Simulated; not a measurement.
# Pt3Bi, a composed functional: a self-consistent calculation at fixed positions

Program: an electronic-structure code (development build), plane waves with its own PAW datasets. The cell is a known structure type with other elements put in, at an estimated volume. It was generated, and needn't be a real material.

## Input

Lengths are in Å, energies in eV and positions fractional. Keys for the starting density, mixing and convergence are left out.

```yaml
crystal:
  lattice:
    - [0.0, 3.152484, 3.152484]
    - [3.152484, 0.0, 3.152484]
    - [3.152484, 3.152484, 0.0]
  atoms:
    - { symbol: Pt, position: [0.25, 0.25, 0.25] }
    - { symbol: Pt, position: [0.75, 0.75, 0.75] }
    - { symbol: Bi, position: [0.0, 0.0, 0.0] }
    - { symbol: Pt, position: [0.5, 0.5, 0.5] }
kpoints:
  mp_grid: { grid: [3, 3, 3], shift: [0, 0, 0] }
magnetization:
  spin_polarized: false
scf:
  occupations: { method: methfessel_paxton, width: 0.0155 }
hamiltonian:
  pseudopotentials: { kind: paw }
  xc: { exchange: pbe, correlation: pbe, exx: { coeff: 0.169 } }
basis:
  ecutwfc: 420
```

## Result

The hybrid ran on the mesh above. Its free energy and density were then corrected to a 5×5×5 mesh, by adding the change that a PBE run showed between the two meshes.

- Free energy: -49963.9842 eV per cell, -12490.9960 eV per atom (its zero depends on the PAW datasets)
- Valence electrons: 69
- k-points at the start of the run: 4
- Spin: not polarised

Electrons near each atom are the smooth valence density's integral over a sphere (radii in Å: Pt 1.40, Bi 1.40). The spheres may overlap, only waves up to 11 Å⁻¹ are summed, and the values aren't ionic charges.

| Atom | Electrons |
|---|---|
| Pt 1 | 17.28 |
| Pt 2 | 17.28 |
| Bi 3 | 13.13 |
| Pt 4 | 17.22 |

Long-wave Fourier components of the smooth valence density, as its integral over the cell times exp(-iG·r), in electrons:

| h k l | d, Å | Re | Im |
|---|---|---|---|
| 0 0 1 | 3.640 | -3.27 | 0.00 |
| 0 1 0 | 3.640 | -3.27 | 0.00 |
| 1 0 0 | 3.640 | -3.27 | 0.00 |
| 1 1 1 | 3.640 | -3.27 | 0.00 |
| 0 1 1 | 3.152 | -3.13 | 0.00 |
| 1 0 1 | 3.152 | -3.13 | 0.00 |
| 1 1 0 | 3.152 | -3.13 | 0.00 |
| 0 1 -1 | 2.229 | 28.2 | 0.00 |
| 1 0 -1 | 2.229 | 28.2 | 0.00 |
| 1 -1 0 | 2.229 | 28.2 | 0.00 |
| 1 1 2 | 2.229 | 28.2 | 0.00 |
| 1 2 1 | 2.229 | 28.2 | 0.00 |
| 2 1 1 | 2.229 | 28.2 | 0.00 |
| 1 -1 1 | 1.901 | -1.86 | 0.00 |

This state isn't known to be the ground state.
